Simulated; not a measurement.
# Pd2La, PBE0: a self-consistent calculation at fixed positions

Program: an electronic-structure code (development build), plane waves with its own PAW datasets. The cell is a known structure type with other elements put in, at an estimated volume. It was generated, and needn't be a real material.

## Input

Lengths are in Å, energies in eV and positions fractional. Keys for the starting density, mixing and convergence are left out.

```yaml
crystal:
  lattice:
    - [0.0, 4.178964, 0.0]
    - [4.178964, 0.0, 0.0]
    - [2.089482, 2.089482, -4.993225]
  atoms:
    - { symbol: Pd, position: [0.75, 0.25, 0.5], spin: 1.0 }
    - { symbol: Pd, position: [0.25, 0.75, 0.5], spin: 1.0 }
    - { symbol: La, position: [0.0, 0.0, 0.0] }
kpoints:
  mp_grid: { grid: [3, 3, 2], shift: [0, 0, 0] }
magnetization:
  spin_polarized: true
scf:
  occupations: { method: gaussian, width: 0.17 }
  lower_state_search: full
hamiltonian:
  pseudopotentials: { kind: paw }
  xc: pbe0
basis:
  ecutwfc: 420
```

## Result

- Free energy: -20204.1219 eV per cell, -6734.7073 eV per atom (its zero depends on the PAW datasets)
- Energy extrapolated to zero smearing: -20204.1219 eV per cell
- Valence electrons: 47
- Spin: collinear
- Total spin moment of the cell: about 0.6 μB

Electrons near each atom are the smooth valence density's integral over a sphere (radii in Å: Pd 1.40, La 1.40). The spheres may overlap, only waves up to 11 Å⁻¹ are summed, and the values aren't ionic charges. The spin moments are the program's own, from other spheres that don't overlap.

| Atom | Electrons | Spin moment, μB |
|---|---|---|
| Pd 1 | 17.14 | 0.00 |
| Pd 2 | 17.14 | 0.00 |
| La 3 | 8.02 | 0.16 |

Long-wave Fourier components of the smooth valence density, as its integral over the cell times exp(-iG·r), in electrons:

| h k l | d, Å | Re | Im |
|---|---|---|---|
| 0 0 1 | 4.993 | -23.6 | 0.00 |
| 0 1 0 | 3.855 | 5.54 | 0.00 |
| 0 1 1 | 3.855 | 5.54 | 0.00 |
| 1 0 0 | 3.855 | 5.54 | 0.00 |
| 1 0 1 | 3.855 | 5.54 | 0.00 |
| 1 1 1 | 2.955 | -19.1 | 0.00 |
| 1 -1 0 | 2.955 | -19.1 | 0.00 |
| 0 1 2 | 2.604 | 2.99 | 0.00 |
| 0 1 -1 | 2.604 | 3.01 | 0.00 |
| 1 0 2 | 2.604 | 3.00 | 0.00 |
| 1 0 -1 | 2.604 | 3.01 | 0.00 |
| 1 1 0 | 2.543 | 23.0 | 0.00 |
| 1 1 2 | 2.543 | 23.0 | 0.00 |
| 1 -1 1 | 2.543 | 23.0 | 0.00 |

This state isn't known to be the ground state.
